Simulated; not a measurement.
# Co16Hg16Ir8, PBE: a self-consistent calculation at fixed positions

Program: an electronic-structure code (development build), plane waves with its own PAW datasets. The cell is a slab in vacuum. It was generated, and needn't be a real material.

## Input

Lengths are in Å, energies in eV and positions fractional. Keys for the starting density, mixing and convergence are left out.

```yaml
crystal:
  lattice:
    - [5.24585, 0.0, 0.0]
    - [-1.503623, -7.517418, 0.0]
    - [0.0, 0.0, 34.85520606]
  atoms:
    - { symbol: Co, position: [0.82838, 0.018162, 0.28077147] }
    - { symbol: Co, position: [0.373748, 0.081213, 0.41450792] }
    - { symbol: Co, position: [0.862331, 0.157678, 0.54747215] }
    - { symbol: Co, position: [0.370483, 0.230262, 0.67966501] }
    - { symbol: Co, position: [0.264987, 0.508908, 0.24386601] }
    - { symbol: Co, position: [0.784494, 0.584009, 0.37878991] }
    - { symbol: Co, position: [0.300758, 0.65805, 0.50764716] }
    - { symbol: Co, position: [0.794381, 0.716086, 0.63994166] }
    - { symbol: Co, position: [0.616257, 0.05861, 0.34046421] }
    - { symbol: Co, position: [0.11778, 0.13811, 0.47341801] }
    - { symbol: Co, position: [0.671607, 0.202948, 0.60496026] }
    - { symbol: Co, position: [0.165995, 0.267368, 0.73787237] }
    - { symbol: Co, position: [0.663195, 0.502955, 0.24567801] }
    - { symbol: Co, position: [0.197417, 0.569602, 0.37905832] }
    - { symbol: Co, position: [0.725578, 0.642314, 0.51382934] }
    - { symbol: Co, position: [0.250276, 0.698631, 0.6434345] }
    - { symbol: Hg, position: [0.511923, 0.682918, 0.31000848] }
    - { symbol: Hg, position: [0.014634, 0.747839, 0.44164975] }
    - { symbol: Hg, position: [0.556485, 0.831722, 0.5755304] }
    - { symbol: Hg, position: [0.061259, 0.884314, 0.70756083] }
    - { symbol: Hg, position: [0.076317, 0.906817, 0.34873897] }
    - { symbol: Hg, position: [0.589065, 0.981483, 0.48546532] }
    - { symbol: Hg, position: [0.104781, 0.058064, 0.61093136] }
    - { symbol: Hg, position: [0.629846, 0.111359, 0.74506131] }
    - { symbol: Hg, position: [0.924748, 0.394119, 0.31451069] }
    - { symbol: Hg, position: [0.444166, 0.478, 0.44080108] }
    - { symbol: Hg, position: [0.953141, 0.539852, 0.5744611] }
    - { symbol: Hg, position: [0.49, 0.609823, 0.71009903] }
    - { symbol: Hg, position: [0.366928, 0.166866, 0.26751153] }
    - { symbol: Hg, position: [0.901949, 0.232741, 0.40247973] }
    - { symbol: Hg, position: [0.394065, 0.310234, 0.53833395] }
    - { symbol: Hg, position: [0.928428, 0.371023, 0.67184456] }
    - { symbol: Ir, position: [0.025451, 0.746905, 0.26407254] }
    - { symbol: Ir, position: [0.570065, 0.833665, 0.39306269] }
    - { symbol: Ir, position: [0.060531, 0.891691, 0.52451894] }
    - { symbol: Ir, position: [0.592996, 0.976015, 0.65541839] }
    - { symbol: Ir, position: [0.442882, 0.32804, 0.36356595] }
    - { symbol: Ir, position: [0.925149, 0.383393, 0.49498051] }
    - { symbol: Ir, position: [0.475656, 0.462642, 0.62545258] }
    - { symbol: Ir, position: [0.971906, 0.531166, 0.75613399] }
kpoints:
  mp_grid: { grid: [4, 3, 1], shift: [0.0, 0.0, 0.0] }
magnetization:
  spin_polarized: false
scf:
  occupations: { method: fermi_dirac, width: 0.0299 }
  lower_state_search: "off"
hamiltonian:
  pseudopotentials: { kind: paw }
  xc: pbe
efield:
  axis: 3
  dipole_correction: true
basis:
  ecutwfc: 420
```

## Result

- Free energy: -398480.8332 eV per cell, -9962.0208 eV per atom (its zero depends on the PAW datasets)
- Energy extrapolated to zero smearing: -398480.6950 eV per cell
- Valence electrons: 728
- k-points at the start of the run: 7
- Spin: not polarised

Electrons near each atom are the smooth valence density's integral over a sphere (radii in Å: Co 1.39, Hg 1.40, Ir 1.40). The spheres may overlap, only waves up to 11 Å⁻¹ are summed, and the values aren't ionic charges.

| Atom | Electrons |
|---|---|
| Co 1 | 16.23 |
| Co 2 | 16.49 |
| Co 3 | 16.63 |
| Co 4 | 16.47 |
| Co 5 | 16.45 |
| Co 6 | 16.83 |
| Co 7 | 16.61 |
| Co 8 | 16.68 |
| Co 9 | 16.52 |
| Co 10 | 16.52 |
| Co 11 | 16.66 |
| Co 12 | 16.29 |
| Co 13 | 16.50 |
| Co 14 | 16.72 |
| Co 15 | 16.79 |
| Co 16 | 16.56 |
| Hg 17 | 18.48 |
| Hg 18 | 18.53 |
| Hg 19 | 18.51 |
| Hg 20 | 18.44 |
| Hg 21 | 18.49 |
| Hg 22 | 18.52 |
| Hg 23 | 18.53 |
| Hg 24 | 18.45 |
| Hg 25 | 18.48 |
| Hg 26 | 18.54 |
| Hg 27 | 18.54 |
| Hg 28 | 18.46 |
| Hg 29 | 18.46 |
| Hg 30 | 18.51 |
| Hg 31 | 18.49 |
| Hg 32 | 18.50 |
| Ir 33 | 15.67 |
| Ir 34 | 15.83 |
| Ir 35 | 15.83 |
| Ir 36 | 15.78 |
| Ir 37 | 15.81 |
| Ir 38 | 15.79 |
| Ir 39 | 15.84 |
| Ir 40 | 15.51 |

Long-wave Fourier components of the smooth valence density, as its integral over the cell times exp(-iG·r), in electrons:

| h k l | d, Å | Re | Im |
|---|---|---|---|
| 0 0 1 | 34.855 | -433 | -7.51 |
| 0 0 2 | 17.428 | -38.1 | -2.75 |
| 0 0 3 | 11.618 | 130 | 9.56 |
| 0 0 4 | 8.714 | 34.0 | 1.77 |
| 0 1 0 | 7.517 | -26.2 | -3.98 |
| 0 1 1 | 7.348 | 18.2 | 6.84 |
| 0 1 -1 | 7.348 | -18.4 | -18.1 |
| 0 0 5 | 6.971 | -55.2 | -3.13 |
| 0 1 2 | 6.903 | 19.9 | 14.1 |
| 0 1 -2 | 6.903 | 24.8 | 11.9 |
| 0 1 3 | 6.311 | -10.2 | -5.10 |
| 0 1 -3 | 6.311 | 19.2 | 8.46 |
| 0 0 6 | 5.809 | -30.5 | -22.7 |
| 0 1 4 | 5.692 | -16.6 | -24.9 |

This state isn't known to be the ground state.
